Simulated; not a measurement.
# Zn2P2Ca, a composed functional: a self-consistent calculation at fixed positions

Program: an electronic-structure code (development build), plane waves with its own PAW datasets. The cell is strained, with displaced atoms. It was generated, and needn't be a real material.

## Input

Lengths are in Å, energies in eV and positions fractional. Keys for the starting density, mixing and convergence are left out.

```yaml
crystal:
  lattice:
    - [2.039875, 3.449535, -0.036318]
    - [-1.990982, 3.421307, -0.043939]
    - [0.012901, -0.078443, 6.93322]
  atoms:
    - { symbol: Zn, position: [0.323489, 0.340251, 0.613032] }
    - { symbol: Zn, position: [0.699761, 0.661472, 0.362212] }
    - { symbol: P, position: [0.291015, 0.365677, 0.257045] }
    - { symbol: P, position: [0.630862, 0.666329, 0.732062] }
    - { symbol: Ca, position: [0.95093, 0.020144, 0.028646] }
kpoints:
  mp_grid: { grid: [5, 5, 3], shift: [0.0, 0.0, 0.0] }
magnetization:
  spin_polarized: false
scf:
  occupations: { method: tetrahedron }
  lower_state_search: "off"
hamiltonian:
  pseudopotentials: { kind: paw }
  xc: { exchange: r2scan, correlation: pbe }
basis:
  ecutwfc: 500
```

## Result

- Free energy: -9994.2845 eV per cell, -1998.8569 eV per atom (its zero depends on the PAW datasets)
- Valence electrons: 44
- k-points at the start of the run: 38
- Spin: not polarised

Electrons near each atom are the smooth valence density's integral over a sphere (radii in Å: Zn 1.40, P 1.39, Ca 1.40). The spheres may overlap, only waves up to 11 Å⁻¹ are summed, and the values aren't ionic charges.

| Atom | Electrons |
|---|---|
| Zn 1 | 11.35 |
| Zn 2 | 11.41 |
| P 3 | 4.86 |
| P 4 | 4.66 |
| Ca 5 | 8.46 |

Long-wave Fourier components of the smooth valence density, as its integral over the cell times exp(-iG·r), in electrons:

| h k l | d, Å | Re | Im |
|---|---|---|---|
| 0 0 1 | 6.932 | -7.69 | -2.70 |
| 1 0 0 | 3.498 | -3.18 | 1.78 |
| 0 0 2 | 3.466 | 0.90 | -2.63 |
| 0 1 0 | 3.455 | -6.28 | -0.47 |
| 1 1 0 | 3.434 | -6.39 | 1.66 |
| 1 0 -1 | 3.133 | 2.10 | 4.51 |
| 1 0 1 | 3.113 | 18.3 | -0.11 |
| 0 1 -1 | 3.111 | 5.25 | 0.15 |
| 1 1 -1 | 3.106 | 18.6 | -0.99 |
| 0 1 1 | 3.074 | 19.1 | -0.31 |
| 1 1 1 | 3.050 | 6.30 | 0.67 |
| 1 0 -2 | 2.472 | 17.9 | -0.12 |
| 1 1 -2 | 2.468 | -6.67 | 5.34 |
| 0 1 -2 | 2.466 | 18.0 | -1.08 |

This state isn't known to be the ground state.
